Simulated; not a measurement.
# P4K4Pd2, PBE: a self-consistent calculation at fixed positions

Program: an electronic-structure code (development build), plane waves with its own PAW datasets. The cell is a slab in vacuum. It was generated, and needn't be a real material.

## Input

Lengths are in Å, energies in eV and positions fractional. Keys for the starting density, mixing and convergence are left out.

```yaml
crystal:
  lattice:
    - [7.684897, 0.0, 0.0]
    - [2.672581, -5.7901, 0.0]
    - [0.0, 0.0, 18.340414]
  atoms:
    - { symbol: P, position: [0.762724, 0.304231, 0.203726] }
    - { symbol: P, position: [0.227036, 0.716546, 0.042034] }
    - { symbol: P, position: [0.218702, 0.067994, 0.038974] }
    - { symbol: P, position: [0.758454, 0.957948, 0.197821] }
    - { symbol: K, position: [0.152376, 0.425742, 0.204504] }
    - { symbol: K, position: [0.847256, 0.574127, 0.04038] }
    - { symbol: Pd, position: [0.988582, 0.012123, 0.283167] }
    - { symbol: Pd, position: [0.99602, 0.00344, 0.119617] }
    - { symbol: K, position: [0.572003, 0.708387, 0.199724] }
    - { symbol: K, position: [0.410294, 0.275824, 0.039979] }
kpoints:
  mp_grid: { grid: [3, 3, 1], shift: [0.5, 0.5, 0.0] }
magnetization:
  spin_polarized: false
scf:
  occupations: { method: methfessel_paxton, width: 0.0829 }
  lower_state_search: "off"
hamiltonian:
  pseudopotentials: { kind: paw }
  xc: pbe
basis:
  ecutwfc: 420
```

## Result

- Free energy: -23117.2331 eV per cell, -2311.7233 eV per atom (its zero depends on the PAW datasets)
- Energy extrapolated to zero smearing: -23117.2323 eV per cell
- Valence electrons: 92
- k-points at the start of the run: 5
- Spin: not polarised

Electrons near each atom are the smooth valence density's integral over a sphere (radii in Å: P 1.39, K 1.40, Pd 1.40). The spheres may overlap, only waves up to 11 Å⁻¹ are summed, and the values aren't ionic charges.

| Atom | Electrons |
|---|---|
| P 1 | 4.68 |
| P 2 | 4.54 |
| P 3 | 4.62 |
| P 4 | 4.63 |
| K 5 | 7.81 |
| K 6 | 7.82 |
| Pd 7 | 17.18 |
| Pd 8 | 17.38 |
| K 9 | 8.11 |
| K 10 | 8.12 |

Long-wave Fourier components of the smooth valence density, as its integral over the cell times exp(-iG·r), in electrons:

| h k l | d, Å | Re | Im |
|---|---|---|---|
| 0 0 1 | 18.340 | 44.0 | -62.5 |
| 0 0 2 | 9.170 | -13.1 | -37.3 |
| 1 0 0 | 6.978 | 30.5 | 0.90 |
| 1 0 1 | 6.521 | 12.5 | -29.5 |
| 1 0 -1 | 6.521 | 2.04 | 20.9 |
| 0 0 3 | 6.114 | -2.35 | -1.30 |
| 1 1 0 | 5.810 | 20.2 | -0.75 |
| 0 1 0 | 5.790 | 20.8 | -2.17 |
| 1 0 2 | 5.553 | -12.3 | -17.5 |
| 1 0 -2 | 5.553 | -12.9 | -2.19 |
| 1 1 1 | 5.539 | -0.72 | -19.3 |
| 1 1 -1 | 5.539 | 1.79 | 20.0 |
| 0 1 1 | 5.521 | 1.18 | -20.2 |
| 0 1 -1 | 5.521 | 2.68 | 17.9 |

This state isn't known to be the ground state.
